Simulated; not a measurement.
# Ta2P2Rb2, r2SCAN: a self-consistent calculation at fixed positions

Program: an electronic-structure code (development build), plane waves with its own PAW datasets. The cell is a known structure type with other elements put in, at an estimated volume. It was generated, and needn't be a real material.

## Input

Lengths are in Å, energies in eV and positions fractional. Keys for the starting density, mixing and convergence are left out.

```yaml
crystal:
  lattice:
    - [4.278975, 0.0, 0.0]
    - [0.0, 4.278975, 0.0]
    - [0.0, 0.0, 7.979195]
  atoms:
    - { symbol: Ta, position: [0.0, 0.0, 0.0] }
    - { symbol: Ta, position: [0.5, 0.5, 0.0] }
    - { symbol: P, position: [0.0, 0.5, 0.1764] }
    - { symbol: P, position: [0.5, 0.0, 0.8236] }
    - { symbol: Rb, position: [0.0, 0.5, 0.6414] }
    - { symbol: Rb, position: [0.5, 0.0, 0.3586] }
kpoints:
  mp_grid: { grid: [4, 4, 3], shift: [0.0, 0.0, 0.0] }
magnetization:
  spin_polarized: false
scf:
  occupations: { method: fermi_dirac }
  lower_state_search: "off"
hamiltonian:
  pseudopotentials: { kind: paw }
  xc: r2scan
basis:
  ecutwfc: 500
```

## Result

- Free energy: -27964.9641 eV per cell, -4660.8273 eV per atom (its zero depends on the PAW datasets)
- Energy extrapolated to zero smearing: -27964.8932 eV per cell
- Valence electrons: 54
- k-points at the start of the run: 12
- Spin: not polarised

Electrons near each atom are the smooth valence density's integral over a sphere (radii in Å: Ta 1.40, P 1.39, Rb 1.40). The spheres may overlap, only waves up to 11 Å⁻¹ are summed, and the values aren't ionic charges.

| Atom | Electrons |
|---|---|
| Ta 1 | 11.27 |
| Ta 2 | 11.27 |
| P 3 | 4.82 |
| P 4 | 4.82 |
| Rb 5 | 7.53 |
| Rb 6 | 7.53 |

Long-wave Fourier components of the smooth valence density, as its integral over the cell times exp(-iG·r), in electrons:

| h k l | d, Å | Re | Im |
|---|---|---|---|
| 0 0 1 | 7.979 | 17.5 | 0.00 |
| 0 0 2 | 3.990 | 11.3 | 0.00 |
| 0 1 1 | 3.771 | 0.00 | -3.35 |
| 0 1 -1 | 3.771 | 0.00 | 3.35 |
| 1 0 1 | 3.771 | 0.00 | 3.35 |
| 1 0 -1 | 3.771 | 0.00 | -3.35 |
| 1 1 0 | 3.026 | 0.91 | 0.00 |
| 1 -1 0 | 3.026 | 0.91 | 0.00 |
| 0 1 2 | 2.918 | 0.00 | 10.5 |
| 0 1 -2 | 2.918 | 0.00 | -10.5 |
| 1 0 2 | 2.918 | 0.00 | -10.5 |
| 1 0 -2 | 2.918 | 0.00 | 10.5 |
| 1 1 1 | 2.829 | 15.7 | 0.00 |
| 1 1 -1 | 2.829 | 15.7 | 0.00 |

This state isn't known to be the ground state.
